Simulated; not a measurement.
# FeS, PBE +U: a self-consistent calculation at fixed positions

Program: an electronic-structure code (development build), plane waves with its own PAW datasets. The cell is a known structure type with other elements put in, at an estimated volume. It was generated, and needn't be a real material.

## Input

Lengths are in Å, energies in eV and positions fractional. Keys for the starting density, mixing and convergence are left out.

```yaml
crystal:
  lattice:
    - [0.0, 2.73153047, 2.73153047]
    - [2.73153047, 0.0, 2.73153047]
    - [2.73153047, 2.73153047, 0.0]
  atoms:
    - { symbol: Fe, position: [0.0, 0.0, 0.0], spin: 4.0 }
    - { symbol: S, position: [0.25, 0.25, 0.25] }
kpoints:
  mp_grid: { grid: [6, 6, 6], shift: [0.0, 0.0, 0.0] }
magnetization:
  spin_polarized: true
scf:
  occupations: { method: gaussian, width: 0.024 }
hamiltonian:
  pseudopotentials: { kind: paw }
  xc: pbe
  hubbard:
    projectors: all-electron-ortho-atomic
    sites: [{ species: Fe, l: d, u_eff: 5.68 }]
basis:
  ecutwfc: 420
```

## Result

- Free energy: -5381.3521 eV per cell, -2690.6760 eV per atom (its zero depends on the PAW datasets)
- Energy extrapolated to zero smearing: -5381.3521 eV per cell
- Valence electrons: 22
- k-points at the start of the run: 112 (the crystal's symmetry wasn't imposed)
- Spin: collinear
- Total spin moment of the cell: about 4.0 μB

Electrons near each atom are the smooth valence density's integral over a sphere (radii in Å: Fe 1.40, S 1.32). The spheres may overlap, only waves up to 11 Å⁻¹ are summed, and the values aren't ionic charges. The spin moments are the program's own, from other spheres that don't overlap.

| Atom | Electrons | Spin moment, μB |
|---|---|---|
| Fe 1 | 15.28 | 3.53 |
| S 2 | 5.56 | 0.07 |

Eigenvalues of the Hubbard occupation matrices (spin up; spin down):

- Fe 1 3d: 0.99 0.99 0.99 0.99 1.00; 0.03 0.07 0.09 0.09 0.98

Long-wave Fourier components of the smooth valence density, as the integral over the cell of the density times exp(-iG·r), in electrons:

| h k l | d, Å | Re | Im |
|---|---|---|---|
| 0 0 1 | 3.154 | 11.6 | -2.94 |
| 0 1 0 | 3.154 | 11.6 | -2.94 |
| 1 0 0 | 3.154 | 11.6 | -2.94 |
| 1 1 1 | 3.154 | 11.6 | 2.94 |
| 0 1 1 | 2.732 | 8.59 | 0.00 |
| 1 0 1 | 2.732 | 8.43 | 0.00 |
| 1 1 0 | 2.732 | 8.43 | 0.00 |
| 0 1 -1 | 1.931 | 8.66 | 0.00 |
| 1 0 -1 | 1.931 | 8.87 | 0.00 |
| 1 1 2 | 1.931 | 8.87 | 0.00 |
| 1 2 1 | 1.931 | 8.87 | 0.00 |
| 1 -1 0 | 1.931 | 8.87 | 0.00 |
| 2 1 1 | 1.931 | 8.66 | 0.00 |
| 0 1 2 | 1.647 | 6.93 | 0.13 |

This state isn't known to be the ground state.
